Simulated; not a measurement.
# HgAgI4, PBE with spin-orbit coupling: a self-consistent calculation at fixed positions

Program: an electronic-structure code (development build), plane waves with its own PAW datasets. The cell is a crystal's, with a point defect. It was generated, and needn't be a real material.

## Input

Lengths are in Å, energies in eV and positions fractional. Keys for the starting density, mixing and convergence are left out.

```yaml
crystal:
  lattice:
    - [-0.003706, 6.385795, 0.003777]
    - [6.395718, -0.003706, 0.004269]
    - [3.191737, 3.187268, -6.386518]
  atoms:
    - { symbol: Hg, position: [0.993413, 0.988687, 0.009964] }
    - { symbol: Ag, position: [0.490987, 0.520958, 0.994175] }
    - { symbol: I, position: [0.388914, 0.390055, 0.719193] }
    - { symbol: I, position: [0.601363, 0.131384, 0.266818] }
    - { symbol: I, position: [0.876353, 0.863108, 0.720193] }
    - { symbol: I, position: [0.12235, 0.642926, 0.273375] }
kpoints:
  mp_grid: { grid: [3, 3, 3], shift: [0.0, 0.5, 0.5] }
magnetization:
  noncollinear: true
  spin_orbit: true
scf:
  occupations: { method: fermi_dirac }
hamiltonian:
  pseudopotentials: { kind: paw_fr }
  xc: pbe
basis:
  ecutwfc: 420
```

## Result

- Free energy: -51511.9388 eV per cell, -8585.3231 eV per atom (its zero depends on the PAW datasets)
- Energy extrapolated to zero smearing: -51511.8579 eV per cell
- Valence electrons: 107
- k-points at the start of the run: 14
- Spin: spinor wavefunctions, with every site's spin moment under 0.01 μB

Electrons near each atom are the smooth valence density's integral over a sphere (radii in Å: Hg 1.40, Ag 1.40, I 1.40). The spheres may overlap, only waves up to 11 Å⁻¹ are summed, and the values aren't ionic charges.

| Atom | Electrons |
|---|---|
| Hg 1 | 18.47 |
| Ag 2 | 17.96 |
| I 3 | 15.01 |
| I 4 | 15.01 |
| I 5 | 15.02 |
| I 6 | 15.04 |

Long-wave Fourier components of the smooth valence density, as its integral over the cell times exp(-iG·r), in electrons:

| h k l | d, Å | Re | Im |
|---|---|---|---|
| 0 0 1 | 6.391 | 25.4 | -0.75 |
| 0 1 0 | 5.723 | -0.30 | 5.83 |
| 0 1 1 | 5.716 | 0.14 | -1.58 |
| 1 0 0 | 5.715 | -1.50 | -0.82 |
| 1 0 1 | 5.710 | -1.72 | -0.93 |
| 1 -1 0 | 4.522 | 31.3 | -2.74 |
| 1 1 1 | 4.516 | 31.3 | -6.40 |
| 1 1 0 | 3.691 | 29.8 | 47.3 |
| 1 -1 1 | 3.691 | 24.0 | 48.7 |
| 1 -1 -1 | 3.691 | 29.9 | -42.9 |
| 1 1 2 | 3.685 | 30.5 | -45.0 |
| 0 1 -1 | 3.548 | 1.49 | 5.61 |
| 1 0 -1 | 3.546 | 1.65 | 1.12 |
| 0 1 2 | 3.543 | 0.08 | -1.46 |

This state isn't known to be the ground state.
